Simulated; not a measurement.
# Re2Ag4Cl12, a composed functional: a self-consistent calculation at fixed positions

Program: an electronic-structure code (development build), plane waves with its own PAW datasets. The cell is strained, with displaced atoms. It was generated, and needn't be a real material.

## Input

Lengths are in Å, energies in eV and positions fractional. Keys for the starting density, mixing and convergence are left out.

```yaml
crystal:
  lattice:
    - [6.757179, 3.994101, -5.768679]
    - [-3.364679, 5.893663, -0.049944]
    - [3.341055, 1.901986, 5.659749]
  atoms:
    - { symbol: Re, position: [0.487821, 0.002586, 0.992694] }
    - { symbol: Re, position: [0.008564, 0.502912, 0.515231] }
    - { symbol: Ag, position: [0.236852, 0.990539, 0.524949] }
    - { symbol: Ag, position: [0.74066, 0.528001, 0.006677] }
    - { symbol: Ag, position: [0.260145, 0.501929, 0.964938] }
    - { symbol: Ag, position: [0.764409, 0.006071, 0.473287] }
    - { symbol: Cl, position: [0.047806, 0.220169, 0.316553] }
    - { symbol: Cl, position: [0.563863, 0.718582, 0.80873] }
    - { symbol: Cl, position: [0.251247, 0.620305, 0.500554] }
    - { symbol: Cl, position: [0.740045, 0.102604, 0.991482] }
    - { symbol: Cl, position: [0.459433, 0.174627, 0.688756] }
    - { symbol: Cl, position: [0.939892, 0.674852, 0.215253] }
    - { symbol: Cl, position: [0.441633, 0.297264, 0.173867] }
    - { symbol: Cl, position: [0.945849, 0.783494, 0.677316] }
    - { symbol: Cl, position: [0.250337, 0.877637, 0.997782] }
    - { symbol: Cl, position: [0.754514, 0.3771, 0.491994] }
    - { symbol: Cl, position: [0.045776, 0.312626, 0.79058] }
    - { symbol: Cl, position: [0.570964, 0.826008, 0.293812] }
kpoints:
  mp_grid: { grid: [2, 3, 3], shift: [0.5, 0.0, 0.5] }
magnetization:
  spin_polarized: false
scf:
  occupations: { method: gaussian, width: 0.0438 }
  lower_state_search: "off"
hamiltonian:
  pseudopotentials: { kind: paw }
  xc: { exchange: { b88: 0.35, rpw86: 0.65 }, correlation: pbe }
basis:
  ecutwfc: 420
```

## Result

- Free energy: -65465.5608 eV per cell, -3636.9756 eV per atom (its zero depends on the PAW datasets)
- Energy extrapolated to zero smearing: -65465.5469 eV per cell
- Valence electrons: 190
- k-points at the start of the run: 9
- Spin: not polarised

Electrons near each atom are the smooth valence density's integral over a sphere (radii in Å: Re 1.40, Ag 1.40, Cl 1.28). The spheres may overlap, only waves up to 11 Å⁻¹ are summed, and the values aren't ionic charges.

| Atom | Electrons |
|---|---|
| Re 1 | 13.32 |
| Re 2 | 13.47 |
| Ag 3 | 17.82 |
| Ag 4 | 17.83 |
| Ag 5 | 17.82 |
| Ag 6 | 17.86 |
| Cl 7 | 6.21 |
| Cl 8 | 6.22 |
| Cl 9 | 6.17 |
| Cl 10 | 6.14 |
| Cl 11 | 6.19 |
| Cl 12 | 6.21 |
| Cl 13 | 6.20 |
| Cl 14 | 6.26 |
| Cl 15 | 6.18 |
| Cl 16 | 6.16 |
| Cl 17 | 6.24 |
| Cl 18 | 6.19 |

Long-wave Fourier components of the smooth valence density, as its integral over the cell times exp(-iG·r), in electrons:

| h k l | d, Å | Re | Im |
|---|---|---|---|
| 1 0 0 | 9.733 | 1.03 | 0.44 |
| 0 0 1 | 6.837 | -1.20 | 4.67 |
| 0 1 0 | 6.786 | 0.59 | 4.03 |
| 1 0 -1 | 5.695 | -42.8 | -0.12 |
| 1 1 0 | 5.609 | -24.7 | 1.07 |
| 1 -1 0 | 5.524 | -24.1 | 0.73 |
| 1 0 1 | 5.500 | -22.3 | -0.28 |
| 2 0 0 | 4.867 | -29.2 | -0.09 |
| 0 1 -1 | 4.831 | -27.8 | 4.79 |
| 0 1 1 | 4.801 | -29.3 | 0.14 |
| 1 1 -1 | 4.394 | -5.87 | -1.06 |
| 1 -1 -1 | 4.331 | 3.19 | 1.62 |
| 1 1 1 | 4.282 | -3.56 | -1.90 |
| 1 -1 1 | 4.264 | 4.83 | -3.28 |

This state isn't known to be the ground state.
